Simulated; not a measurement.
# Ag2Bi2Se4CaPd2Sn2, PBE: a self-consistent calculation at fixed positions

Program: an electronic-structure code (development build), plane waves with its own PAW datasets. The cell is a stack of two films. It was generated, and needn't be a real material.

## Input

Lengths are in Å, energies in eV and positions fractional. Keys for the starting density, mixing and convergence are left out.

```yaml
crystal:
  lattice:
    - [4.39677, 0.007999, -0.014916]
    - [2.212448, 7.737619, -0.039185]
    - [-0.033994, -0.041112, 10.052337]
  atoms:
    - { symbol: Ag, position: [0.730318, 0.067211, 0.117389] }
    - { symbol: Ag, position: [0.296043, 0.958067, 0.404285] }
    - { symbol: Bi, position: [0.997384, 0.501817, 0.254068] }
    - { symbol: Bi, position: [0.566484, 0.421009, 0.580179] }
    - { symbol: Se, position: [0.364028, 0.814828, 0.216468] }
    - { symbol: Se, position: [0.93396, 0.714751, 0.492957] }
    - { symbol: Se, position: [0.10364, 0.289225, 0.03234] }
    - { symbol: Se, position: [0.707498, 0.176581, 0.359345] }
    - { symbol: Ca, position: [0.616745, 0.348565, 0.816943] }
    - { symbol: Pd, position: [0.744679, 0.966489, 0.87635] }
    - { symbol: Pd, position: [0.445777, 0.752046, 0.736287] }
    - { symbol: Sn, position: [0.013424, 0.637815, 0.830133] }
    - { symbol: Sn, position: [0.296177, 0.044952, 0.772948] }
kpoints:
  mp_grid: { grid: [4, 3, 2], shift: [0.0, 0.5, 0.5] }
magnetization:
  spin_polarized: false
scf:
  occupations: { method: fermi_dirac }
  lower_state_search: "off"
hamiltonian:
  pseudopotentials: { kind: paw }
  xc: pbe
basis:
  ecutwfc: 420
```

## Result

- Free energy: -89657.9628 eV per cell, -6896.7664 eV per atom (its zero depends on the PAW datasets)
- Energy extrapolated to zero smearing: -89657.8413 eV per cell
- Valence electrons: 206
- k-points at the start of the run: 12
- Spin: not polarised

Electrons near each atom are the smooth valence density's integral over a sphere (radii in Å: Ag 1.40, Bi 1.40, Se 1.40, Ca 1.40, Pd 1.40, Sn 1.40). The spheres may overlap, only waves up to 11 Å⁻¹ are summed, and the values aren't ionic charges.

| Atom | Electrons |
|---|---|
| Ag 1 | 18.00 |
| Ag 2 | 18.19 |
| Bi 3 | 12.59 |
| Bi 4 | 12.84 |
| Se 5 | 15.07 |
| Se 6 | 14.77 |
| Se 7 | 14.94 |
| Se 8 | 14.91 |
| Ca 9 | 8.76 |
| Pd 10 | 17.70 |
| Pd 11 | 17.58 |
| Sn 12 | 12.34 |
| Sn 13 | 12.80 |

Long-wave Fourier components of the smooth valence density, as its integral over the cell times exp(-iG·r), in electrons:

| h k l | d, Å | Re | Im |
|---|---|---|---|
| 0 0 1 | 10.052 | 1.90 | 1.87 |
| 0 1 0 | 7.733 | 29.3 | 10.7 |
| 0 1 -1 | 6.154 | 27.2 | -7.28 |
| 0 1 1 | 6.105 | -3.30 | -29.1 |
| 0 0 2 | 5.026 | -23.6 | 24.4 |
| 1 1 0 | 4.233 | -1.90 | 0.97 |
| 0 1 -2 | 4.230 | 3.53 | -40.9 |
| 1 0 0 | 4.225 | -7.18 | 8.62 |
| 0 1 2 | 4.199 | -8.58 | -1.34 |
| 1 1 -1 | 3.913 | -13.9 | 10.7 |
| 1 0 -1 | 3.901 | 11.8 | 21.7 |
| 1 1 1 | 3.889 | -17.0 | 9.81 |
| 1 0 1 | 3.889 | 11.1 | -7.58 |
| 0 2 0 | 3.867 | 2.36 | 1.63 |

This state isn't known to be the ground state.
